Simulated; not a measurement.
# P16Si16, r2SCAN: a self-consistent calculation at fixed positions

Program: an electronic-structure code (development build), plane waves with its own PAW datasets. The cell is a crystal's, with a point defect. It was generated, and needn't be a real material.

## Input

Lengths are in Å, energies in eV and positions fractional. Keys for the starting density, mixing and convergence are left out.

```yaml
crystal:
  lattice:
    - [-5.011506, 9.90598, 4.981141]
    - [4.968905, -0.003037, 4.944613]
    - [4.987607, 4.951909, -0.021738]
  atoms:
    - { symbol: P, position: [0.058771, 0.196039, 0.121953] }
    - { symbol: Si, position: [0.06676, 0.190698, 0.611686] }
    - { symbol: P, position: [0.064227, 0.696236, 0.120055] }
    - { symbol: P, position: [0.065528, 0.687601, 0.620022] }
    - { symbol: P, position: [0.311163, 0.438767, 0.123189] }
    - { symbol: P, position: [0.311973, 0.434418, 0.626613] }
    - { symbol: P, position: [0.313595, 0.949369, 0.115274] }
    - { symbol: P, position: [0.313385, 0.93789, 0.623379] }
    - { symbol: P, position: [0.563224, 0.685494, 0.132817] }
    - { symbol: P, position: [0.556608, 0.689292, 0.620206] }
    - { symbol: P, position: [0.560212, 0.18628, 0.122871] }
    - { symbol: P, position: [0.561837, 0.189258, 0.623573] }
    - { symbol: P, position: [0.816214, 0.938726, 0.122699] }
    - { symbol: P, position: [0.808237, 0.930082, 0.626788] }
    - { symbol: P, position: [0.811028, 0.429701, 0.128852] }
    - { symbol: P, position: [0.81378, 0.431289, 0.633397] }
    - { symbol: Si, position: [0.000985, 0.001863, 0.008962] }
    - { symbol: Si, position: [0.995947, 0.998346, 0.504528] }
    - { symbol: Si, position: [0.99811, 0.49866, 0.003776] }
    - { symbol: Si, position: [0.003193, 0.499612, 0.501844] }
    - { symbol: Si, position: [0.25306, 0.262819, 0.99125] }
    - { symbol: Si, position: [0.252478, 0.252435, 0.498] }
    - { symbol: Si, position: [0.25055, 0.746592, 0.003808] }
    - { symbol: Si, position: [0.248859, 0.75092, 0.502759] }
    - { symbol: Si, position: [0.502076, 0.500534, 0.001288] }
    - { symbol: P, position: [0.499659, 0.504807, 0.505764] }
    - { symbol: Si, position: [0.500748, 0.994664, 0.000442] }
    - { symbol: Si, position: [0.507704, 0.001748, 0.501741] }
    - { symbol: Si, position: [0.750786, 0.759443, 0.991009] }
    - { symbol: Si, position: [0.749356, 0.753002, 0.501458] }
    - { symbol: Si, position: [0.753995, 0.255015, 0.991608] }
    - { symbol: Si, position: [0.749237, 0.247626, 0.505271] }
kpoints:
  mp_grid: { grid: [2, 3, 3], shift: [0.5, 0.5, 0.5] }
magnetization:
  spin_polarized: false
scf:
  occupations: { method: fermi_dirac }
  lower_state_search: "off"
hamiltonian:
  pseudopotentials: { kind: paw }
  xc: r2scan
total_charge: -1
basis:
  ecutwfc: 500
```

## Result

- Free energy: -22345.6092 eV per cell, -698.3003 eV per atom (its zero depends on the PAW datasets)
- Energy extrapolated to zero smearing: -22345.3628 eV per cell
- Valence electrons: 145
- k-points at the start of the run: 9
- Spin: not polarised

Electrons near each atom are the smooth valence density's integral over a sphere (radii in Å: P 1.39, Si 1.40). The spheres may overlap, only waves up to 11 Å⁻¹ are summed, and the values aren't ionic charges.

| Atom | Electrons |
|---|---|
| P 1 | 5.36 |
| Si 2 | 4.23 |
| P 3 | 5.33 |
| P 4 | 5.35 |
| P 5 | 5.39 |
| P 6 | 5.40 |
| P 7 | 5.28 |
| P 8 | 5.27 |
| P 9 | 5.35 |
| P 10 | 5.46 |
| P 11 | 5.28 |
| P 12 | 5.38 |
| P 13 | 5.32 |
| P 14 | 5.46 |
| P 15 | 5.30 |
| P 16 | 5.35 |
| Si 17 | 4.26 |
| Si 18 | 4.17 |
| Si 19 | 4.22 |
| Si 20 | 4.21 |
| Si 21 | 4.28 |
| Si 22 | 4.27 |
| Si 23 | 4.23 |
| Si 24 | 4.19 |
| Si 25 | 4.14 |
| P 26 | 5.46 |
| Si 27 | 4.23 |
| Si 28 | 4.29 |
| Si 29 | 4.19 |
| Si 30 | 4.16 |
| Si 31 | 4.28 |
| Si 32 | 4.19 |

Long-wave Fourier components of the smooth valence density, as its integral over the cell times exp(-iG·r), in electrons:

| h k l | d, Å | Re | Im |
|---|---|---|---|
| 1 0 0 | 11.505 | -2.08 | 0.31 |
| 0 1 1 | 5.996 | 0.54 | -1.37 |
| 1 0 1 | 5.984 | 1.51 | -1.20 |
| 0 1 0 | 5.977 | -1.28 | 0.43 |
| 0 0 1 | 5.753 | -0.32 | 0.00 |
| 2 0 0 | 5.753 | 0.41 | 0.70 |
| 1 -1 0 | 5.724 | 0.21 | 0.42 |
| 1 1 1 | 5.720 | -1.59 | -0.95 |
| 1 -1 -1 | 4.989 | -1.14 | 0.77 |
| 1 1 0 | 4.965 | 0.82 | 1.31 |
| 2 0 1 | 4.953 | -1.42 | -0.87 |
| 1 0 -1 | 4.583 | 2.00 | 0.68 |
| 2 -1 0 | 4.557 | -2.15 | -0.50 |
| 2 1 1 | 4.544 | 1.28 | -0.88 |

This state isn't known to be the ground state.
